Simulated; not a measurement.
# Br4, PBE: a self-consistent calculation at fixed positions

Program: an electronic-structure code (development build), plane waves with its own PAW datasets. The cell is strained, with displaced atoms. It was generated, and needn't be a real material.

## Input

Lengths are in Å, energies in eV and positions fractional. Keys for the starting density, mixing and convergence are left out.

```yaml
crystal:
  lattice:
    - [0.014073, 4.499845, -0.024241]
    - [8.36845, -2.22374, -0.057481]
    - [0.072816, 0.047183, -8.721653]
  atoms:
    - { symbol: Br, position: [0.167671, 0.013294, 0.897883] }
    - { symbol: Br, position: [0.403259, 0.014985, 0.394044] }
    - { symbol: Br, position: [0.866862, 0.999995, 0.116981] }
    - { symbol: Br, position: [0.590725, 0.011882, 0.59906] }
kpoints:
  mp_grid: { grid: [4, 2, 2], shift: [0.5, 0.5, 0.0] }
magnetization:
  spin_polarized: false
scf:
  occupations: { method: fermi_dirac, width: 0.0107 }
  lower_state_search: "off"
hamiltonian:
  pseudopotentials: { kind: paw }
  xc: pbe
basis:
  ecutwfc: 420
```

## Result

- Free energy: -11131.2763 eV per cell, -2782.8191 eV per atom (its zero depends on the PAW datasets)
- Energy extrapolated to zero smearing: -11131.2763 eV per cell
- Valence electrons: 28
- k-points at the start of the run: 8
- Spin: not polarised

Electrons near each atom are the smooth valence density's integral over a sphere (radii in Å: Br 1.40). The spheres may overlap, only waves up to 11 Å⁻¹ are summed, and the values aren't ionic charges.

| Atom | Electrons |
|---|---|
| Br 1 | 6.01 |
| Br 2 | 6.42 |
| Br 3 | 6.01 |
| Br 4 | 6.42 |

Long-wave Fourier components of the smooth valence density, as its integral over the cell times exp(-iG·r), in electrons:

| h k l | d, Å | Re | Im |
|---|---|---|---|
| 0 0 1 | 8.720 | -0.24 | -0.67 |
| 0 1 0 | 8.374 | 24.7 | -1.56 |
| 0 1 1 | 6.091 | -0.04 | -0.23 |
| 0 1 -1 | 5.991 | -0.43 | 0.96 |
| 0 0 2 | 4.360 | 4.27 | -0.06 |
| 1 0 0 | 4.352 | -2.15 | -0.72 |
| 1 -1 0 | 4.339 | -1.76 | -1.14 |
| 0 2 0 | 4.187 | 17.0 | -2.15 |
| 1 0 1 | 3.917 | 10.4 | -1.10 |
| 0 1 2 | 3.894 | 4.26 | -0.36 |
| 1 -1 1 | 3.894 | 10.4 | -0.56 |
| 1 -1 -1 | 3.875 | 7.74 | 0.65 |
| 1 0 -1 | 3.872 | 7.41 | 0.01 |
| 0 1 -2 | 3.841 | 3.39 | -0.21 |

This state isn't known to be the ground state.
